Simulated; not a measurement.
# Cs2Au2Br6, r2SCAN: a self-consistent calculation at fixed positions

Program: an electronic-structure code (development build), plane waves with its own PAW datasets. The cell is a known structure type with other elements put in, then strained and with its atoms displaced. It was generated, and needn't be a real material.

## Input

Lengths are in Å, energies in eV and positions fractional. Keys for the starting density, mixing and convergence are left out.

```yaml
crystal:
  lattice:
    - [7.407019, -0.020493, 0.023325]
    - [-3.721257, 6.412386, -0.02327]
    - [0.019468, -0.011186, 6.222285]
  atoms:
    - { symbol: Cs, position: [0.298617, 0.648255, 0.754475] }
    - { symbol: Cs, position: [0.664913, 0.288154, 0.246128] }
    - { symbol: Au, position: [0.017607, 0.995812, 0.042889] }
    - { symbol: Au, position: [0.965435, 0.96197, 0.489954] }
    - { symbol: Br, position: [0.119132, 0.293129, 0.248388] }
    - { symbol: Br, position: [0.852114, 0.160934, 0.746153] }
    - { symbol: Br, position: [0.685771, 0.860977, 0.256327] }
    - { symbol: Br, position: [0.83825, 0.662565, 0.73744] }
    - { symbol: Br, position: [0.184648, 0.860141, 0.222877] }
    - { symbol: Br, position: [0.32347, 0.153699, 0.758598] }
kpoints:
  mp_grid: { grid: [3, 3, 3], shift: [0.0, 0.5, 0.5] }
magnetization:
  spin_polarized: false
scf:
  occupations: { method: fermi_dirac }
  lower_state_search: "off"
hamiltonian:
  pseudopotentials: { kind: paw }
  xc: r2scan
basis:
  ecutwfc: 500
```

## Result

- Free energy: -54461.3736 eV per cell, -5446.1374 eV per atom (its zero depends on the PAW datasets)
- Energy extrapolated to zero smearing: -54461.2938 eV per cell
- Valence electrons: 98
- k-points at the start of the run: 14
- Spin: not polarised

Electrons near each atom are the smooth valence density's integral over a sphere (radii in Å: Cs 1.40, Au 1.40, Br 1.40). The spheres may overlap, only waves up to 11 Å⁻¹ are summed, and the values aren't ionic charges.

| Atom | Electrons |
|---|---|
| Cs 1 | 6.69 |
| Cs 2 | 6.70 |
| Au 3 | 18.21 |
| Au 4 | 18.07 |
| Br 5 | 6.35 |
| Br 6 | 6.18 |
| Br 7 | 6.36 |
| Br 8 | 6.18 |
| Br 9 | 6.40 |
| Br 10 | 6.13 |

Long-wave Fourier components of the smooth valence density, as its integral over the cell times exp(-iG·r), in electrons:

| h k l | d, Å | Re | Im |
|---|---|---|---|
| 1 -1 0 | 6.427 | 30.7 | -1.65 |
| 0 1 0 | 6.402 | 36.7 | 1.78 |
| 1 0 0 | 6.396 | 35.9 | 1.62 |
| 0 0 1 | 6.222 | 0.28 | -5.28 |
| 1 -1 1 | 4.487 | -1.57 | -6.19 |
| 0 1 -1 | 4.470 | 2.85 | 5.59 |
| 1 0 1 | 4.468 | 2.22 | -10.5 |
| 1 -1 -1 | 4.454 | -0.98 | 1.30 |
| 0 1 1 | 4.454 | -1.94 | -11.9 |
| 1 0 -1 | 4.452 | -2.87 | -2.38 |
| 1 -2 0 | 3.707 | 26.5 | -6.56 |
| 2 -1 0 | 3.703 | 26.5 | 1.90 |
| 1 1 0 | 3.689 | 26.4 | 4.60 |
| 2 -2 0 | 3.213 | 11.5 | -3.35 |

This state isn't known to be the ground state.
